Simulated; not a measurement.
# Cl4Be2Br, PBE: a self-consistent calculation at fixed positions

Program: an electronic-structure code (development build), plane waves with its own PAW datasets. The cell is a crystal's, with a point defect. It was generated, and needn't be a real material.

## Input

Lengths are in Å, energies in eV and positions fractional. Keys for the starting density, mixing and convergence are left out.

```yaml
crystal:
  lattice:
    - [-0.090301, 0.026107, 5.730668]
    - [5.869253, 0.05708, -0.091303]
    - [3.032737, 5.397911, -2.886494]
  atoms:
    - { symbol: Cl, position: [0.104183, 0.097549, 0.21717] }
    - { symbol: Cl, position: [0.89051, 0.888812, 0.795698] }
    - { symbol: Cl, position: [0.410886, 0.309396, 0.797932] }
    - { symbol: Cl, position: [0.594316, 0.688603, 0.189172] }
    - { symbol: Be, position: [0.236453, 0.989016, 0.978781] }
    - { symbol: Be, position: [0.738064, 0.996927, 0.982834] }
    - { symbol: Br, position: [0.392781, 0.847812, 0.720899] }
kpoints:
  mp_grid: { grid: [4, 4, 4], shift: [0.5, 0.0, 0.5] }
magnetization:
  spin_polarized: false
scf:
  occupations: { method: fermi_dirac }
  lower_state_search: "off"
hamiltonian:
  pseudopotentials: { kind: paw }
  xc: pbe
basis:
  ecutwfc: 420
```

## Result

- Free energy: -7291.3084 eV per cell, -1041.6155 eV per atom (its zero depends on the PAW datasets)
- Energy extrapolated to zero smearing: -7291.2298 eV per cell
- Valence electrons: 39
- k-points at the start of the run: 32
- Spin: not polarised

Electrons near each atom are the smooth valence density's integral over a sphere (radii in Å: Cl 1.28, Be 1.31, Br 1.40). The spheres may overlap, only waves up to 11 Å⁻¹ are summed, and the values aren't ionic charges.

| Atom | Electrons |
|---|---|
| Cl 1 | 6.16 |
| Cl 2 | 6.28 |
| Cl 3 | 6.25 |
| Cl 4 | 6.24 |
| Be 5 | 1.84 |
| Be 6 | 2.03 |
| Br 7 | 6.10 |

Long-wave Fourier components of the smooth valence density, as its integral over the cell times exp(-iG·r), in electrons:

| h k l | d, Å | Re | Im |
|---|---|---|---|
| 0 0 1 | 5.381 | 7.97 | 5.64 |
| 0 1 1 | 5.194 | 1.43 | 2.94 |
| 0 1 0 | 5.109 | 9.90 | 4.59 |
| 1 0 0 | 5.077 | -4.59 | -2.94 |
| 1 0 -1 | 5.037 | -2.45 | 5.54 |
| 1 -1 -1 | 4.164 | 1.76 | 4.10 |
| 1 1 0 | 4.035 | 0.73 | -3.99 |
| 1 -1 -2 | 3.305 | -12.1 | -1.53 |
| 1 -1 0 | 3.282 | 11.0 | 0.53 |
| 1 1 1 | 3.261 | -11.3 | 0.49 |
| 1 1 -1 | 3.197 | 10.9 | 0.86 |
| 0 1 2 | 3.088 | -0.87 | -1.81 |
| 1 0 1 | 3.054 | 1.03 | -1.87 |
| 0 1 -1 | 3.034 | 1.46 | -1.53 |

This state isn't known to be the ground state.
